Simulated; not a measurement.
# TeNa2K, r2SCAN0: a self-consistent calculation at fixed positions

Program: an electronic-structure code (development build), plane waves with its own PAW datasets. The system is an isolated atom, molecule or cluster in a periodic box.

## Input

Lengths are in Å, energies in eV and positions fractional. Keys for the starting density, mixing and convergence are left out.

```yaml
crystal:
  lattice:
    - [14.108608, 0.0, 0.0]
    - [0.0, 12.299214, 0.0]
    - [0.0, 0.0, 14.70562]
  atoms:
    - { symbol: Te, position: [0.425347973, 0.488374713, 0.53484713] }
    - { symbol: Na, position: [0.610462713, 0.473117842, 0.425271403] }
    - { symbol: K, position: [0.632138922, 0.5780212, 0.647073173] }
    - { symbol: Na, position: [0.367861078, 0.4219788, 0.352926827] }
kpoints:
  mp_grid: { grid: [1, 1, 1], shift: [0, 0, 0] }
magnetization:
  spin_polarized: true
scf:
  occupations: { method: gaussian, width: 0.1125 }
hamiltonian:
  pseudopotentials: { kind: paw }
  xc: r2scan0
basis:
  ecutwfc: 500
```

## Result

- Free energy: -11513.7731 eV per cell, -2878.4433 eV per atom (its zero depends on the PAW datasets)
- Valence electrons: 43
- k-points at the start of the run: 1
- Spin: collinear
- Total spin moment of the cell: about -1.0 μB

Electrons near each atom are the smooth valence density's integral over a sphere (radii in Å: Te 1.40, Na 1.40, K 1.40). The spheres may overlap, only waves up to 11 Å⁻¹ are summed, and the values aren't ionic charges. The spin moments are the program's own, from other spheres that don't overlap.

| Atom | Electrons | Spin moment, μB |
|---|---|---|
| Te 1 | 14.08 | -0.06 |
| Na 2 | 8.20 | -0.07 |
| K 3 | 7.79 | -0.03 |
| Na 4 | 8.17 | -0.01 |

Long-wave Fourier components of the smooth valence density, as its integral over the cell times exp(-iG·r), in electrons:

| h k l | d, Å | Re | Im |
|---|---|---|---|
| 0 0 1 | 14.706 | -34.1 | -0.57 |
| 1 0 0 | 14.109 | -32.5 | -1.79 |
| 0 1 0 | 12.299 | -39.3 | -2.71 |
| 1 0 1 | 10.181 | 21.0 | 2.23 |
| 1 0 -1 | 10.181 | 31.8 | 2.03 |
| 0 1 1 | 9.434 | 25.2 | 3.08 |
| 0 1 -1 | 9.434 | 37.9 | 1.81 |
| 1 1 0 | 9.271 | 24.8 | 4.01 |
| 1 -1 0 | 9.271 | 35.1 | -0.46 |
| 1 1 1 | 7.843 | -13.0 | -4.63 |
| 1 1 -1 | 7.843 | -30.1 | -3.50 |
| 1 -1 1 | 7.843 | -27.5 | 0.21 |
| 1 -1 -1 | 7.843 | -27.6 | -0.32 |
| 0 0 2 | 7.353 | 14.5 | 0.77 |

This state isn't known to be the ground state.
